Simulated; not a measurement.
# Li2Be2B2F6, r2SCAN: a self-consistent calculation at fixed positions

Program: an electronic-structure code (development build), plane waves with its own PAW datasets. The cell is a known structure type with other elements put in, at an estimated volume. It was generated, and needn't be a real material.

## Input

Lengths are in Å, energies in eV and positions fractional. Keys for the starting density, mixing and convergence are left out.

```yaml
crystal:
  lattice:
    - [4.883718, 0.0, 0.0]
    - [2.396875, 4.327633, 0.0]
    - [1.921784, 1.574846, 5.704765]
  atoms:
    - { symbol: Li, position: [0.7419, 0.1288, 0.1632] }
    - { symbol: Li, position: [0.2581, 0.8712, 0.8368] }
    - { symbol: Be, position: [0.3572, 0.7275, 0.3424] }
    - { symbol: Be, position: [0.6428, 0.2725, 0.6576] }
    - { symbol: B, position: [0.0705, 0.403, 0.2692] }
    - { symbol: B, position: [0.9295, 0.597, 0.7308] }
    - { symbol: F, position: [0.1246, 0.688, 0.20826] }
    - { symbol: F, position: [0.8754, 0.312, 0.79174] }
    - { symbol: F, position: [0.3294, 0.0983, 0.2598] }
    - { symbol: F, position: [0.6706, 0.9017, 0.7402] }
    - { symbol: F, position: [0.2565, 0.5768, 0.66029] }
    - { symbol: F, position: [0.7435, 0.4232, 0.33971] }
kpoints:
  mp_grid: { grid: [4, 4, 3], shift: [0.5, 0.0, 0.0] }
magnetization:
  spin_polarized: false
scf:
  occupations: { method: fermi_dirac, width: 0.063 }
  lower_state_search: "off"
hamiltonian:
  pseudopotentials: { kind: paw }
  xc: r2scan
basis:
  ecutwfc: 500
```

## Result

- Free energy: -5759.7206 eV per cell, -479.9767 eV per atom (its zero depends on the PAW datasets)
- Energy extrapolated to zero smearing: -5759.6941 eV per cell
- Valence electrons: 58
- k-points at the start of the run: 24
- Spin: not polarised

Electrons near each atom are the smooth valence density's integral over a sphere (radii in Å: Li 1.40, Be 1.31, B 1.15, F 0.96). The spheres may overlap, only waves up to 11 Å⁻¹ are summed, and the values aren't ionic charges.

| Atom | Electrons |
|---|---|
| Li 1 | 2.96 |
| Li 2 | 2.96 |
| Be 3 | 3.04 |
| Be 4 | 3.04 |
| B 5 | 4.44 |
| B 6 | 4.44 |
| F 7 | 6.87 |
| F 8 | 6.87 |
| F 9 | 6.89 |
| F 10 | 6.89 |
| F 11 | 6.87 |
| F 12 | 6.87 |

Long-wave Fourier components of the smooth valence density, as its integral over the cell times exp(-iG·r), in electrons:

| h k l | d, Å | Re | Im |
|---|---|---|---|
| 0 0 1 | 5.705 | -3.77 | 0.00 |
| 1 0 0 | 4.218 | 4.58 | 0.00 |
| 0 1 0 | 4.172 | -5.87 | 0.00 |
| 1 1 1 | 4.042 | -2.18 | 0.00 |
| 0 1 1 | 3.898 | 1.53 | 0.00 |
| 1 1 0 | 3.890 | 0.23 | 0.00 |
| 1 0 1 | 3.683 | -4.54 | 0.00 |
| 1 0 -1 | 3.160 | 8.84 | 0.00 |
| 0 1 -1 | 3.007 | 8.63 | 0.00 |
| 1 1 2 | 2.913 | 20.3 | 0.00 |
| 0 0 2 | 2.852 | -27.2 | 0.00 |
| 1 1 -1 | 2.749 | 1.30 | 0.00 |
| 0 1 2 | 2.715 | 6.44 | 0.00 |
| 1 0 2 | 2.559 | -9.76 | 0.00 |

This state isn't known to be the ground state.
